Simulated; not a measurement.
# Mn2Lu4Se8, PBE: a self-consistent calculation at fixed positions

Program: an electronic-structure code (development build), plane waves with its own PAW datasets. The cell is a known structure type with other elements put in, at an estimated volume. It was generated, and needn't be a real material.

## Input

Lengths are in Å, energies in eV and positions fractional. Keys for the starting density, mixing and convergence are left out.

```yaml
crystal:
  lattice:
    - [0.0, 5.703603, 5.703603]
    - [5.703603, 0.0, 5.703603]
    - [5.703603, 5.703603, 0.0]
  atoms:
    - { symbol: Mn, position: [0.0, 0.0, 0.0] }
    - { symbol: Mn, position: [0.25, 0.25, 0.25] }
    - { symbol: Lu, position: [0.625, 0.625, 0.625] }
    - { symbol: Lu, position: [0.125, 0.625, 0.625] }
    - { symbol: Lu, position: [0.625, 0.625, 0.125] }
    - { symbol: Lu, position: [0.625, 0.125, 0.625] }
    - { symbol: Se, position: [0.373, 0.373, 0.373] }
    - { symbol: Se, position: [0.369, 0.877, 0.877] }
    - { symbol: Se, position: [0.373, 0.373, 0.881] }
    - { symbol: Se, position: [0.877, 0.369, 0.877] }
    - { symbol: Se, position: [0.881, 0.373, 0.373] }
    - { symbol: Se, position: [0.877, 0.877, 0.877] }
    - { symbol: Se, position: [0.373, 0.881, 0.373] }
    - { symbol: Se, position: [0.877, 0.877, 0.369] }
kpoints:
  mp_grid: { grid: [3, 3, 3], shift: [0.0, 0.0, 0.0] }
magnetization:
  spin_polarized: false
scf:
  occupations: { method: methfessel_paxton, width: 0.0698 }
  lower_state_search: "off"
hamiltonian:
  pseudopotentials: { kind: paw }
  xc: pbe
basis:
  ecutwfc: 420
```

## Result

- Free energy: -110493.8156 eV per cell, -7892.4154 eV per atom (its zero depends on the PAW datasets)
- Energy extrapolated to zero smearing: -110493.8150 eV per cell
- Valence electrons: 258
- k-points at the start of the run: 4
- Spin: not polarised

Electrons near each atom are the smooth valence density's integral over a sphere (radii in Å: Mn 1.40, Lu 1.40, Se 1.40). The spheres may overlap, only waves up to 11 Å⁻¹ are summed, and the values aren't ionic charges.

| Atom | Electrons |
|---|---|
| Mn 1 | 14.36 |
| Mn 2 | 14.36 |
| Lu 3 | 22.70 |
| Lu 4 | 22.70 |
| Lu 5 | 22.70 |
| Lu 6 | 22.70 |
| Se 7 | 15.09 |
| Se 8 | 15.09 |
| Se 9 | 15.09 |
| Se 10 | 15.09 |
| Se 11 | 15.09 |
| Se 12 | 15.09 |
| Se 13 | 15.09 |
| Se 14 | 15.09 |

Long-wave Fourier components of the smooth valence density, as its integral over the cell times exp(-iG·r), in electrons:

| h k l | d, Å | Re | Im |
|---|---|---|---|
| 0 0 1 | 6.586 | -16.7 | 16.7 |
| 0 1 0 | 6.586 | -16.7 | 16.7 |
| 1 0 0 | 6.586 | -16.7 | 16.7 |
| 1 1 1 | 6.586 | -16.7 | -16.7 |
| 0 1 -1 | 4.033 | 23.9 | 0.00 |
| 1 0 -1 | 4.033 | 23.9 | 0.00 |
| 1 1 2 | 4.033 | 23.9 | 0.00 |
| 1 2 1 | 4.033 | 23.9 | 0.00 |
| 1 -1 0 | 4.033 | 23.9 | 0.00 |
| 2 1 1 | 4.033 | 23.9 | 0.00 |
| 0 1 2 | 3.439 | 37.6 | 37.6 |
| 0 2 1 | 3.439 | 37.6 | 37.6 |
| 1 0 2 | 3.439 | 37.6 | 37.6 |
| 1 1 -1 | 3.439 | 37.6 | -37.6 |

This state isn't known to be the ground state.
